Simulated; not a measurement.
# Bi4Tl2CdS9, PBE: a self-consistent calculation at fixed positions

Program: an electronic-structure code (development build), plane waves with its own PAW datasets. The cell is a known structure type with other elements put in, at an estimated volume. It was generated, and needn't be a real material.

## Input

Lengths are in Å, energies in eV and positions fractional. Keys for the starting density, mixing and convergence are left out.

```yaml
crystal:
  lattice:
    - [0.0, 3.946553, 0.0]
    - [6.472308, -1.973277, 0.0]
    - [2.555351, 0.0, -14.686914]
  atoms:
    - { symbol: Bi, position: [0.74841, 0.49682, 0.87418] }
    - { symbol: Bi, position: [0.25159, 0.50318, 0.12582] }
    - { symbol: Bi, position: [0.34673, 0.69346, 0.56472] }
    - { symbol: Bi, position: [0.65327, 0.30654, 0.43528] }
    - { symbol: Tl, position: [0.04613, 0.09226, 0.68288] }
    - { symbol: Tl, position: [0.95387, 0.90774, 0.31712] }
    - { symbol: Cd, position: [0.0, 0.0, 0.0] }
    - { symbol: S, position: [0.6358, 0.2716, 0.0361] }
    - { symbol: S, position: [0.3642, 0.7284, 0.9639] }
    - { symbol: S, position: [0.1138, 0.2276, 0.844] }
    - { symbol: S, position: [0.8862, 0.7724, 0.156] }
    - { symbol: S, position: [0.0, 0.0, 0.5] }
    - { symbol: S, position: [0.7064, 0.4128, 0.6146] }
    - { symbol: S, position: [0.2936, 0.5872, 0.3854] }
    - { symbol: S, position: [0.4085, 0.817, 0.7266] }
    - { symbol: S, position: [0.5915, 0.183, 0.2734] }
kpoints:
  mp_grid: { grid: [5, 3, 2], shift: [0.5, 0.5, 0.0] }
magnetization:
  spin_polarized: false
scf:
  occupations: { method: gaussian, width: 0.1523 }
  lower_state_search: "off"
hamiltonian:
  pseudopotentials: { kind: paw }
  xc: pbe
basis:
  ecutwfc: 420
```

## Result

- Free energy: -88851.8745 eV per cell, -5553.2422 eV per atom (its zero depends on the PAW datasets)
- Energy extrapolated to zero smearing: -88851.8480 eV per cell
- Valence electrons: 160
- k-points at the start of the run: 16
- Spin: not polarised

Electrons near each atom are the smooth valence density's integral over a sphere (radii in Å: Bi 1.40, Tl 1.40, Cd 1.40, S 1.32). The spheres may overlap, only waves up to 11 Å⁻¹ are summed, and the values aren't ionic charges.

| Atom | Electrons |
|---|---|
| Bi 1 | 12.66 |
| Bi 2 | 12.66 |
| Bi 3 | 12.73 |
| Bi 4 | 12.73 |
| Tl 5 | 11.28 |
| Tl 6 | 11.28 |
| Cd 7 | 18.72 |
| S 8 | 5.32 |
| S 9 | 5.32 |
| S 10 | 5.33 |
| S 11 | 5.33 |
| S 12 | 5.31 |
| S 13 | 5.31 |
| S 14 | 5.31 |
| S 15 | 5.28 |
| S 16 | 5.28 |

Long-wave Fourier components of the smooth valence density, as its integral over the cell times exp(-iG·r), in electrons:

| h k l | d, Å | Re | Im |
|---|---|---|---|
| 0 0 1 | 14.687 | 4.60 | 0.00 |
| 0 0 2 | 7.343 | 22.9 | 0.00 |
| 0 1 0 | 6.377 | 3.14 | 0.00 |
| 0 1 1 | 6.254 | 3.52 | 0.00 |
| 0 1 -1 | 5.514 | -0.90 | 0.00 |
| 0 1 2 | 5.284 | 8.92 | 0.00 |
| 0 0 3 | 4.896 | 14.4 | 0.00 |
| 0 1 -2 | 4.452 | -9.77 | 0.00 |
| 0 1 3 | 4.251 | 25.5 | 0.00 |
| 1 0 0 | 3.770 | 16.6 | 0.00 |
| 1 -1 0 | 3.770 | 16.6 | 0.00 |
| 1 0 1 | 3.697 | 17.0 | 0.00 |
| 1 -1 -1 | 3.697 | 17.0 | 0.00 |
| 0 0 4 | 3.672 | -4.77 | 0.00 |

This state isn't known to be the ground state.
